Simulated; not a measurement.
# Co2F4, r2SCAN: a self-consistent calculation at fixed positions

Program: an electronic-structure code (development build), plane waves with its own PAW datasets. The cell is a known structure type with other elements put in, at an estimated volume. It was generated, and needn't be a real material.

## Input

Lengths are in Å, energies in eV and positions fractional. Keys for the starting density, mixing and convergence are left out.

```yaml
crystal:
  lattice:
    - [2.576892, 2.576892, 5.153784]
    - [-2.576892, 2.576892, 0.0]
    - [2.576892, 2.576892, 0.0]
  atoms:
    - { symbol: Co, position: [0.0, 0.0, 0.0], spin: 3.0 }
    - { symbol: Co, position: [0.5, 0.5, 0.0], spin: -3.0 }
    - { symbol: F, position: [0.25, 0.0, 0.25] }
    - { symbol: F, position: [0.75, 0.5, 0.25] }
    - { symbol: F, position: [0.25, 0.5, 0.75] }
    - { symbol: F, position: [0.75, 0.0, 0.75] }
kpoints:
  mp_grid: { grid: [4, 5, 6], shift: [0.5, 0.0, 0.5] }
magnetization:
  spin_polarized: true
scf:
  occupations: { method: fermi_dirac }
hamiltonian:
  pseudopotentials: { kind: paw }
  xc: r2scan
basis:
  ecutwfc: 500
```

## Result

- Free energy: -13503.4538 eV per cell, -2250.5756 eV per atom (its zero depends on the PAW datasets)
- Energy extrapolated to zero smearing: -13503.4538 eV per cell
- Valence electrons: 62
- k-points at the start of the run: 36
- Spin: collinear
- Total spin moment of the cell: about 0.0 μB

Electrons near each atom are the smooth valence density's integral over a sphere (radii in Å: Co 1.39, F 0.96). The spheres may overlap, only waves up to 11 Å⁻¹ are summed, and the values aren't ionic charges. The spin moments are the program's own, from other spheres that don't overlap.

| Atom | Electrons | Spin moment, μB |
|---|---|---|
| Co 1 | 15.77 | 2.71 |
| Co 2 | 15.77 | -2.71 |
| F 3 | 6.74 | 0.00 |
| F 4 | 6.74 | 0.00 |
| F 5 | 6.74 | 0.00 |
| F 6 | 6.74 | 0.00 |

Long-wave Fourier components of the smooth valence density, as the integral over the cell of the density times exp(-iG·r), in electrons:

| h k l | d, Å | Re | Im |
|---|---|---|---|
| 1 -1 0 | 2.975 | 24.7 | 0.00 |
| 1 1 0 | 2.975 | 24.7 | 0.00 |
| 2 0 1 | 2.975 | 24.7 | 0.00 |
| 0 0 1 | 2.975 | 24.7 | 0.00 |
| 1 1 1 | 2.577 | 2.86 | 0.00 |
| 1 -1 1 | 2.577 | 2.86 | 0.00 |
| 2 0 0 | 2.577 | 2.86 | 0.00 |
| 0 2 0 | 1.822 | 32.0 | 0.00 |
| 2 0 2 | 1.822 | 32.0 | 0.00 |
| 3 1 1 | 1.822 | 32.0 | 0.00 |
| 3 -1 1 | 1.822 | 32.0 | 0.00 |
| 1 -1 -1 | 1.822 | 32.0 | 0.00 |
| 1 1 -1 | 1.822 | 32.0 | 0.00 |
| 0 2 1 | 1.554 | 15.1 | 0.00 |

This state isn't known to be the ground state.
